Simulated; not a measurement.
# GaI6, PBE: a self-consistent calculation at fixed positions

Program: an electronic-structure code (development build), plane waves with its own PAW datasets. The system is an isolated atom, molecule or cluster in a periodic box.

## Input

Lengths are in Å, energies in eV and positions fractional. Keys for the starting density, mixing and convergence are left out.

```yaml
crystal:
  lattice:
    - [12.185493, 0.0, 0.0]
    - [0.0, 11.991897, 0.0]
    - [0.0, 0.0, 11.145179]
  atoms:
    - { symbol: Ga, position: [0.499879176, 0.500424259, 0.502277561] }
    - { symbol: I, position: [0.543359896, 0.665918648, 0.359462076] }
    - { symbol: I, position: [0.617262379, 0.372475722, 0.36551811] }
    - { symbol: I, position: [0.455544777, 0.334081352, 0.640537924] }
    - { symbol: I, position: [0.384612688, 0.630689686, 0.63323701] }
    - { symbol: I, position: [0.328773662, 0.453307422, 0.374828968] }
    - { symbol: I, position: [0.671226338, 0.549059795, 0.628139568] }
kpoints:
  mp_grid: { grid: [1, 1, 1], shift: [0.0, 0.0, 0.0] }
magnetization:
  spin_polarized: true
scf:
  occupations: { method: fermi_dirac }
hamiltonian:
  pseudopotentials: { kind: paw }
  xc: pbe
basis:
  ecutwfc: 420
```

## Result

- Free energy: -48859.2266 eV per cell, -6979.8895 eV per atom (its zero depends on the PAW datasets)
- Energy extrapolated to zero smearing: -48859.0661 eV per cell
- Valence electrons: 115
- k-points at the start of the run: 1
- Spin: collinear
- Total spin moment of the cell: about 1.8 μB

Electrons near each atom are the smooth valence density's integral over a sphere (radii in Å: Ga 1.40, I 1.40). The spheres may overlap, only waves up to 11 Å⁻¹ are summed, and the values aren't ionic charges. The spin moments are the program's own, from other spheres that don't overlap.

| Atom | Electrons | Spin moment, μB |
|---|---|---|
| Ga 1 | 12.34 | -0.01 |
| I 2 | 15.04 | 0.17 |
| I 3 | 15.04 | 0.16 |
| I 4 | 15.05 | 0.15 |
| I 5 | 15.05 | 0.15 |
| I 6 | 15.04 | 0.16 |
| I 7 | 15.04 | 0.16 |

Long-wave Fourier components of the smooth valence density, as its integral over the cell times exp(-iG·r), in electrons:

| h k l | d, Å | Re | Im |
|---|---|---|---|
| 1 0 0 | 12.185 | -84.0 | 0.03 |
| 0 1 0 | 11.992 | -82.8 | 0.48 |
| 0 0 1 | 11.145 | -77.5 | 0.31 |
| 1 1 0 | 8.547 | 57.5 | -0.54 |
| 1 -1 0 | 8.547 | 58.3 | 0.29 |
| 1 0 1 | 8.224 | 59.7 | -0.06 |
| 1 0 -1 | 8.224 | 54.7 | 0.51 |
| 0 1 1 | 8.164 | 54.8 | -0.43 |
| 0 1 -1 | 8.164 | 60.0 | -0.23 |
| 1 1 1 | 6.782 | -40.3 | 0.03 |
| 1 1 -1 | 6.782 | -41.1 | 0.30 |
| 1 -1 1 | 6.782 | -32.5 | -0.04 |
| 1 -1 -1 | 6.782 | -50.0 | -0.82 |
| 2 0 0 | 6.093 | 23.7 | 0.15 |

This state isn't known to be the ground state.
